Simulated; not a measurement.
# TiPbF6, PBEsol +U with spin-orbit coupling: a self-consistent calculation at fixed positions

Program: an electronic-structure code (development build), plane waves with its own PAW datasets. The cell is a known structure type with other elements put in, at an estimated volume. It was generated, and needn't be a real material.

## Input

Lengths are in Å, energies in eV and positions fractional. Keys for the starting density, mixing and convergence are left out.

```yaml
crystal:
  lattice:
    - [2.595786, 4.49603, 0.0]
    - [-2.595786, 4.49603, 0.0]
    - [-2.595786, 1.498674, 4.601543]
  atoms:
    - { symbol: Ti, position: [0.0, 0.0, 0.0], spin: 1, spin_axis: [-0.47268, 0.2729, 0.83791] }
    - { symbol: Pb, position: [0.5, 0.0, 0.5] }
    - { symbol: F, position: [0.239, 0.859, 0.76] }
    - { symbol: F, position: [0.902, 0.479, 0.76] }
    - { symbol: F, position: [0.619, 0.142, 0.76] }
    - { symbol: F, position: [0.761, 0.141, 0.24] }
    - { symbol: F, position: [0.098, 0.521, 0.24] }
    - { symbol: F, position: [0.381, 0.858, 0.24] }
kpoints:
  mp_grid: { grid: [4, 5, 4], shift: [0.5, 0.5, 0.5] }
magnetization:
  noncollinear: true
  spin_orbit: true
scf:
  occupations: { method: gaussian, width: 0.1689 }
hamiltonian:
  pseudopotentials: { kind: paw_fr }
  xc: pbesol
  hubbard:
    projectors: all-electron-ortho-atomic
    sites: [{ species: Ti, l: d, u_eff: 3.01 }]
basis:
  ecutwfc: 420
```

## Result

- Free energy: -19070.7677 eV per cell, -2383.8460 eV per atom (its zero depends on the PAW datasets)
- Energy extrapolated to zero smearing: -19070.7675 eV per cell
- Valence electrons: 68
- k-points at the start of the run: 40
- Spin: spinor wavefunctions, with every site's spin moment under 0.01 μB

Electrons near each atom are the smooth valence density's integral over a sphere (radii in Å: Ti 1.40, Pb 1.40, F 0.96). The spheres may overlap, only waves up to 11 Å⁻¹ are summed, and the values aren't ionic charges.

| Atom | Electrons |
|---|---|
| Ti 1 | 11.58 |
| Pb 2 | 12.46 |
| F 3 | 6.74 |
| F 4 | 6.74 |
| F 5 | 6.74 |
| F 6 | 6.74 |
| F 7 | 6.74 |
| F 8 | 6.74 |

Eigenvalues of the Hubbard occupation matrices (spin and orbital together):

- Ti 1 3d: 0.12 0.12 0.16 0.16 0.16 0.16 0.28 0.28 0.28 0.28

Long-wave Fourier components of the smooth valence density, as its integral over the cell times exp(-iG·r), in electrons:

| h k l | d, Å | Re | Im |
|---|---|---|---|
| 0 0 1 | 4.601 | 1.21 | 0.00 |
| 0 1 1 | 4.275 | 0.80 | 0.00 |
| 1 0 0 | 4.275 | 0.80 | 0.00 |
| 1 1 0 | 4.275 | 0.80 | 0.00 |
| 0 1 0 | 3.767 | 20.4 | 0.00 |
| 1 0 -1 | 3.767 | 20.4 | 0.00 |
| 1 1 1 | 3.767 | 20.4 | 0.00 |
| 1 1 -1 | 2.738 | 10.8 | 0.00 |
| 0 1 2 | 2.738 | 10.8 | 0.00 |
| 1 0 1 | 2.738 | 10.8 | 0.00 |
| 1 -1 -1 | 2.596 | -1.87 | 0.00 |
| 1 2 1 | 2.596 | -1.87 | 0.00 |
| 2 1 0 | 2.596 | -1.87 | 0.00 |
| 0 1 -1 | 2.353 | -1.01 | 0.00 |

This state isn't known to be the ground state.
